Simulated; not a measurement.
# Lu4Sn4Rh4, PBE +U: a self-consistent calculation at fixed positions

Program: an electronic-structure code (development build), plane waves with its own PAW datasets. The cell is a known structure type with other elements put in, at an estimated volume. It was generated, and needn't be a real material.

## Input

Lengths are in Å, energies in eV and positions fractional. Keys for the starting density, mixing and convergence are left out.

```yaml
crystal:
  lattice:
    - [6.918303, 0.0, 0.0]
    - [0.0, 4.140359, 0.0]
    - [0.0, 0.0, 8.500804]
  atoms:
    - { symbol: Lu, position: [0.03837, 0.25, 0.82488] }
    - { symbol: Lu, position: [0.46163, 0.75, 0.32488] }
    - { symbol: Lu, position: [0.53837, 0.25, 0.67512] }
    - { symbol: Lu, position: [0.96163, 0.75, 0.17512] }
    - { symbol: Sn, position: [0.14215, 0.25, 0.44103] }
    - { symbol: Sn, position: [0.35785, 0.75, 0.94103] }
    - { symbol: Sn, position: [0.64215, 0.25, 0.05897] }
    - { symbol: Sn, position: [0.85785, 0.75, 0.55897] }
    - { symbol: Rh, position: [0.74589, 0.25, 0.36541] }
    - { symbol: Rh, position: [0.75411, 0.75, 0.86541] }
    - { symbol: Rh, position: [0.24589, 0.25, 0.13459] }
    - { symbol: Rh, position: [0.25411, 0.75, 0.63459] }
kpoints:
  mp_grid: { grid: [3, 4, 2], shift: [0.0, 0.5, 0.0] }
magnetization:
  spin_polarized: false
scf:
  occupations: { method: fermi_dirac, width: 0.0397 }
  lower_state_search: "off"
hamiltonian:
  pseudopotentials: { kind: paw }
  xc: pbe
  hubbard:
    projectors: all-electron-ortho-atomic
    sites: [{ species: Lu, l: f, u_eff: 3.41 }]
basis:
  ecutwfc: 420
```

## Result

- Free energy: -108647.4982 eV per cell, -9053.9582 eV per atom (its zero depends on the PAW datasets)
- Energy extrapolated to zero smearing: -108647.4819 eV per cell
- Valence electrons: 224
- k-points at the start of the run: 8
- Spin: not polarised

Electrons near each atom are the smooth valence density's integral over a sphere (radii in Å: Lu 1.40, Sn 1.40, Rh 1.40). The spheres may overlap, only waves up to 11 Å⁻¹ are summed, and the values aren't ionic charges.

| Atom | Electrons |
|---|---|
| Lu 1 | 22.89 |
| Lu 2 | 22.89 |
| Lu 3 | 22.89 |
| Lu 4 | 22.89 |
| Sn 5 | 12.44 |
| Sn 6 | 12.44 |
| Sn 7 | 12.44 |
| Sn 8 | 12.44 |
| Rh 9 | 16.40 |
| Rh 10 | 16.40 |
| Rh 11 | 16.40 |
| Rh 12 | 16.40 |

Eigenvalues of the Hubbard occupation matrices (for one spin):

- Lu 1 4f: 1.00 1.00 1.00 1.00 1.00 1.00 1.00
- Lu 2 4f: 1.00 1.00 1.00 1.00 1.00 1.00 1.00
- Lu 3 4f: 1.00 1.00 1.00 1.00 1.00 1.00 1.00
- Lu 4 4f: 1.00 1.00 1.00 1.00 1.00 1.00 1.00

Long-wave Fourier components of the smooth valence density, as its integral over the cell times exp(-iG·r), in electrons:

| h k l | d, Å | Re | Im |
|---|---|---|---|
| 1 0 1 | 5.366 | 12.4 | 0.00 |
| 1 0 -1 | 5.366 | 12.4 | 0.00 |
| 0 0 2 | 4.250 | -23.5 | 0.00 |
| 0 1 1 | 3.722 | 16.8 | 0.00 |
| 0 1 -1 | 3.722 | -16.8 | 0.00 |
| 1 0 2 | 3.622 | -14.6 | 0.00 |
| 1 0 -2 | 3.622 | 14.6 | 0.00 |
| 2 0 0 | 3.459 | 9.74 | 0.00 |
| 1 1 1 | 3.278 | -12.9 | 0.00 |
| 1 1 -1 | 3.278 | -12.9 | 0.00 |
| 1 -1 1 | 3.278 | 12.9 | 0.00 |
| 1 -1 -1 | 3.278 | 12.9 | 0.00 |
| 2 0 1 | 3.204 | 15.4 | 0.00 |
| 2 0 -1 | 3.204 | -15.4 | 0.00 |

This state isn't known to be the ground state.
